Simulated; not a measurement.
# Ir2LiO5Ag3, r2SCAN: a self-consistent calculation at fixed positions

Program: an electronic-structure code (development build), plane waves with its own PAW datasets. The cell is a crystal's, with a point defect. It was generated, and needn't be a real material.

## Input

Lengths are in Å, energies in eV and positions fractional. Keys for the starting density, mixing and convergence are left out.

```yaml
crystal:
  lattice:
    - [2.792717, 4.549494, -0.007324]
    - [2.67415, -4.480989, 0.017553]
    - [1.848797, 0.040309, -6.236421]
  atoms:
    - { symbol: Ir, position: [0.349996, 0.700649, 0.983893], spin: 1.0 }
    - { symbol: Ir, position: [0.661273, 0.358181, 0.987335], spin: 1.0 }
    - { symbol: Li, position: [0.004963, 0.003596, 0.014571] }
    - { symbol: O, position: [0.415686, 0.41509, 0.808455] }
    - { symbol: O, position: [0.749, 0.045621, 0.851712] }
    - { symbol: O, position: [0.948854, 0.296469, 0.135237] }
    - { symbol: O, position: [0.305678, 0.973619, 0.165024] }
    - { symbol: O, position: [0.060508, 0.750215, 0.823803] }
    - { symbol: Ag, position: [0.801808, 0.165551, 0.494841] }
    - { symbol: Ag, position: [0.17606, 0.835299, 0.511461] }
    - { symbol: Ag, position: [0.511609, 0.513359, 0.502534] }
kpoints:
  mp_grid: { grid: [4, 4, 3], shift: [0.5, 0.0, 0.5] }
magnetization:
  spin_polarized: true
scf:
  occupations: { method: gaussian, width: 0.0683 }
hamiltonian:
  pseudopotentials: { kind: paw }
  xc: r2scan
basis:
  ecutwfc: 500
```

## Result

- Free energy: -49749.0477 eV per cell, -4522.6407 eV per atom (its zero depends on the PAW datasets)
- Energy extrapolated to zero smearing: -49749.0436 eV per cell
- Valence electrons: 124
- k-points at the start of the run: 24
- Spin: collinear
- Total spin moment of the cell: about 1.9 μB

Electrons near each atom are the smooth valence density's integral over a sphere (radii in Å: Ir 1.40, Li 1.40, O 0.95, Ag 1.40). The spheres may overlap, only waves up to 11 Å⁻¹ are summed, and the values aren't ionic charges. The spin moments are the program's own, from other spheres that don't overlap.

| Atom | Electrons | Spin moment, μB |
|---|---|---|
| Ir 1 | 16.01 | 0.46 |
| Ir 2 | 16.06 | 0.37 |
| Li 3 | 3.64 | 0.00 |
| O 4 | 5.74 | 0.12 |
| O 5 | 5.64 | 0.12 |
| O 6 | 5.65 | 0.07 |
| O 7 | 5.68 | 0.11 |
| O 8 | 5.69 | 0.13 |
| Ag 9 | 17.94 | 0.01 |
| Ag 10 | 18.18 | 0.02 |
| Ag 11 | 18.16 | 0.01 |

Long-wave Fourier components of the smooth valence density, as its integral over the cell times exp(-iG·r), in electrons:

| h k l | d, Å | Re | Im |
|---|---|---|---|
| 0 0 1 | 6.240 | -4.71 | 9.04 |
| 1 0 0 | 4.580 | -12.4 | -0.18 |
| 1 -1 0 | 4.514 | -16.5 | -3.08 |
| 0 1 0 | 4.489 | -5.36 | 0.33 |
| 1 0 1 | 4.229 | -6.77 | -5.03 |
| 0 1 1 | 4.144 | -12.6 | -5.88 |
| 1 -1 1 | 3.667 | -7.78 | 5.49 |
| 1 -1 -1 | 3.648 | -9.35 | -4.15 |
| 1 0 -1 | 3.318 | -2.94 | 1.56 |
| 0 1 -1 | 3.291 | -0.31 | 2.54 |
| 0 0 2 | 3.120 | 50.4 | 4.31 |
| 1 0 2 | 2.942 | -16.8 | 0.79 |
| 0 1 2 | 2.908 | -9.81 | -0.78 |
| 1 1 1 | 2.705 | -29.7 | 3.55 |

This state isn't known to be the ground state.
